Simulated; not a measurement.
# Sb2Pd2Se, a composed functional +U: a self-consistent calculation at fixed positions

Program: an electronic-structure code (development build), plane waves with its own PAW datasets. The cell is a known structure type with other elements put in, at an estimated volume. It was generated, and needn't be a real material.

## Input

Lengths are in Å, energies in eV and positions fractional. Keys for the starting density, mixing and convergence are left out.

```yaml
crystal:
  lattice:
    - [1.90447059, 3.2986353, 0.0]
    - [-1.90447059, 3.2986353, 0.0]
    - [0.0, -2.19909053, 9.07579288]
  atoms:
    - { symbol: Sb, position: [0.3942, 0.3942, 0.1826] }
    - { symbol: Sb, position: [0.6058, 0.6058, 0.8174] }
    - { symbol: Pd, position: [0.7854, 0.7854, 0.3562] }
    - { symbol: Pd, position: [0.2146, 0.2146, 0.6438] }
    - { symbol: Se, position: [0.0, 0.0, 0.0] }
kpoints:
  mp_grid: { grid: [6, 6, 2], shift: [0.0, 0.0, 0.5] }
magnetization:
  spin_polarized: false
scf:
  occupations: { method: fermi_dirac, width: 0.0109 }
  lower_state_search: "off"
hamiltonian:
  pseudopotentials: { kind: paw }
  xc: { exchange: r2scan, correlation: pbe }
  hubbard:
    projectors: all-electron-ortho-atomic
    sites: [{ species: Pd, l: d, u_eff: 3.89 }]
basis:
  ecutwfc: 500
```

## Result

- Free energy: -32443.0478 eV per cell, -6488.6096 eV per atom (its zero depends on the PAW datasets)
- Energy extrapolated to zero smearing: -32443.0474 eV per cell
- Valence electrons: 82
- k-points at the start of the run: 21
- Spin: not polarised

Electrons near each atom are the smooth valence density's integral over a sphere (radii in Å: Sb 1.40, Pd 1.40, Se 1.40). The spheres may overlap, only waves up to 11 Å⁻¹ are summed, and the values aren't ionic charges.

| Atom | Electrons |
|---|---|
| Sb 1 | 13.07 |
| Sb 2 | 13.07 |
| Pd 3 | 17.26 |
| Pd 4 | 17.26 |
| Se 5 | 15.22 |

Eigenvalues of the Hubbard occupation matrices (for one spin):

- Pd 3 4d: 0.93 0.93 0.98 0.98 0.98
- Pd 4 4d: 0.93 0.93 0.98 0.98 0.98

Long-wave Fourier components of the smooth valence density, as its integral over the cell times exp(-iG·r), in electrons:

| h k l | d, Å | Re | Im |
|---|---|---|---|
| 0 0 1 | 9.076 | 5.43 | 0.00 |
| 0 0 2 | 4.538 | -9.04 | 0.00 |
| 1 0 0 | 3.275 | 2.07 | 0.00 |
| 0 1 0 | 3.275 | 2.07 | 0.00 |
| 1 1 -1 | 3.275 | 2.07 | 0.00 |
| 1 0 -1 | 3.206 | -6.52 | 0.00 |
| 0 1 -1 | 3.206 | -6.52 | 0.00 |
| 1 1 0 | 3.206 | -6.53 | 0.00 |
| 0 0 3 | 3.025 | 15.6 | 0.00 |
| 1 0 1 | 2.968 | 10.1 | 0.00 |
| 0 1 1 | 2.968 | 10.1 | 0.00 |
| 1 1 -2 | 2.968 | 10.1 | 0.00 |
| 1 0 -2 | 2.821 | 46.8 | 0.00 |
| 0 1 -2 | 2.821 | 46.8 | 0.00 |

This state isn't known to be the ground state.
